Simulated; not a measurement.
# BaYCo2O5ScRh3, PBE: a self-consistent calculation at fixed positions

Program: an electronic-structure code (development build), plane waves with its own PAW datasets. The cell is a stack of two films. It was generated, and needn't be a real material.

## Input

Lengths are in Å, energies in eV and positions fractional. Keys for the starting density, mixing and convergence are left out.

```yaml
crystal:
  lattice:
    - [3.967514, 0.004094, -0.006026]
    - [-0.004094, -3.956838, 4.5e-05]
    - [-0.018629, -0.000138, 12.242285]
  atoms:
    - { symbol: Ba, position: [0.381617, 0.180589, 0.362403] }
    - { symbol: "Y", position: [0.381328, 0.166189, 0.054179] }
    - { symbol: Co, position: [0.904525, 0.682137, 0.529382] }
    - { symbol: Co, position: [0.917613, 0.673439, 0.209507] }
    - { symbol: O, position: [0.894046, 0.698272, 0.358045] }
    - { symbol: O, position: [0.872497, 0.191955, 0.559508] }
    - { symbol: O, position: [0.357891, 0.698902, 0.562746] }
    - { symbol: O, position: [0.869325, 0.1716, 0.17556] }
    - { symbol: O, position: [0.39345, 0.683697, 0.178103] }
    - { symbol: Sc, position: [0.549474, 0.978522, 0.708698] }
    - { symbol: Rh, position: [0.062318, 0.458818, 0.720898] }
    - { symbol: Rh, position: [0.05469, 0.97189, 0.872727] }
    - { symbol: Rh, position: [0.553999, 0.484338, 0.877158] }
kpoints:
  mp_grid: { grid: [5, 5, 2], shift: [0.5, 0.5, 0.0] }
magnetization:
  spin_polarized: false
scf:
  occupations: { method: cold, width: 0.0127 }
  lower_state_search: "off"
hamiltonian:
  pseudopotentials: { kind: paw }
  xc: pbe
basis:
  ecutwfc: 420
```

## Result

- Free energy: -44236.2049 eV per cell, -3402.7850 eV per atom (its zero depends on the PAW datasets)
- Energy extrapolated to zero smearing: -44236.2049 eV per cell
- Valence electrons: 147
- k-points at the start of the run: 26
- Spin: not polarised

Electrons near each atom are the smooth valence density's integral over a sphere (radii in Å: Ba 1.40, Y 1.40, Co 1.39, O 0.95, Sc 1.40, Rh 1.40). The spheres may overlap, only waves up to 11 Å⁻¹ are summed, and the values aren't ionic charges.

| Atom | Electrons |
|---|---|
| Ba 1 | 7.37 |
| Y 2 | 8.92 |
| Co 3 | 17.01 |
| Co 4 | 17.16 |
| O 5 | 5.65 |
| O 6 | 5.56 |
| O 7 | 5.59 |
| O 8 | 5.61 |
| O 9 | 5.62 |
| Sc 10 | 9.66 |
| Rh 11 | 16.25 |
| Rh 12 | 16.25 |
| Rh 13 | 16.25 |

Long-wave Fourier components of the smooth valence density, as its integral over the cell times exp(-iG·r), in electrons:

| h k l | d, Å | Re | Im |
|---|---|---|---|
| 0 0 1 | 12.242 | -0.18 | 15.4 |
| 0 0 2 | 6.121 | -15.5 | -2.43 |
| 0 0 3 | 4.081 | -29.6 | 19.8 |
| 1 0 0 | 3.967 | 23.3 | 7.46 |
| 0 1 0 | 3.957 | -12.7 | 18.4 |
| 1 0 -1 | 3.778 | -20.8 | -6.16 |
| 1 0 1 | 3.771 | -7.08 | -12.0 |
| 0 1 1 | 3.765 | 16.2 | -15.0 |
| 0 1 -1 | 3.765 | -2.78 | -12.7 |
| 1 0 -2 | 3.334 | -10.7 | 6.55 |
| 1 0 2 | 3.325 | -4.87 | -6.31 |
| 0 1 2 | 3.323 | 11.3 | 1.62 |
| 0 1 -2 | 3.323 | 1.76 | -5.12 |
| 0 0 4 | 3.061 | -2.76 | 6.49 |

This state isn't known to be the ground state.
